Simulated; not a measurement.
# Sr2O3Ni, r2SCAN: a self-consistent calculation at fixed positions

Program: an electronic-structure code (development build), plane waves with its own PAW datasets. The cell is a known structure type with other elements put in, then strained and with its atoms displaced. It was generated, and needn't be a real material.

## Input

Lengths are in Å, energies in eV and positions fractional. Keys for the starting density, mixing and convergence are left out.

```yaml
crystal:
  lattice:
    - [2.42128, 2.575626, -0.004985]
    - [2.50477, -2.657115, -0.058399]
    - [1.700572, -0.14243, -11.173217]
  atoms:
    - { symbol: Sr, position: [0.417057, 0.410143, 0.715124] }
    - { symbol: Sr, position: [0.569631, 0.56082, 0.278298] }
    - { symbol: O, position: [0.04027, 0.999529, 0.65733] }
    - { symbol: O, position: [0.016092, 0.007299, 0.342835] }
    - { symbol: Ni, position: [0.007505, 0.993104, 0.498477] }
    - { symbol: O, position: [0.483743, 0.48666, 0.496693] }
kpoints:
  mp_grid: { grid: [5, 5, 2], shift: [0.5, 0.0, 0.0] }
magnetization:
  spin_polarized: false
scf:
  occupations: { method: fermi_dirac }
  lower_state_search: "off"
hamiltonian:
  pseudopotentials: { kind: paw }
  xc: r2scan
basis:
  ecutwfc: 500
```

## Result

- Free energy: -14663.2953 eV per cell, -2443.8825 eV per atom (its zero depends on the PAW datasets)
- Energy extrapolated to zero smearing: -14663.2481 eV per cell
- Valence electrons: 56
- k-points at the start of the run: 26
- Spin: not polarised

Electrons near each atom are the smooth valence density's integral over a sphere (radii in Å: Sr 1.40, O 0.95, Ni 1.38). The spheres may overlap, only waves up to 11 Å⁻¹ are summed, and the values aren't ionic charges.

| Atom | Electrons |
|---|---|
| Sr 1 | 8.18 |
| Sr 2 | 8.06 |
| O 3 | 5.73 |
| O 4 | 5.72 |
| Ni 5 | 17.96 |
| O 6 | 5.49 |

Long-wave Fourier components of the smooth valence density, as its integral over the cell times exp(-iG·r), in electrons:

| h k l | d, Å | Re | Im |
|---|---|---|---|
| 0 0 1 | 11.149 | -33.8 | -0.35 |
| 0 0 2 | 5.574 | 3.57 | -0.02 |
| 0 0 3 | 3.716 | -2.78 | -0.38 |
| 0 1 0 | 3.612 | 9.69 | -0.92 |
| 0 1 1 | 3.581 | -8.34 | 0.65 |
| 1 0 0 | 3.509 | 9.53 | -3.35 |
| 1 0 1 | 3.452 | -7.35 | 2.40 |
| 0 1 -1 | 3.308 | -17.1 | -0.25 |
| 1 0 -1 | 3.252 | -17.7 | 2.16 |
| 0 1 2 | 3.237 | 12.0 | 1.22 |
| 1 0 2 | 3.120 | 11.0 | 0.25 |
| 0 1 -2 | 2.861 | 13.9 | 0.65 |
| 1 0 -2 | 2.840 | 14.6 | -0.62 |
| 0 0 4 | 2.787 | 17.5 | 1.36 |

This state isn't known to be the ground state.
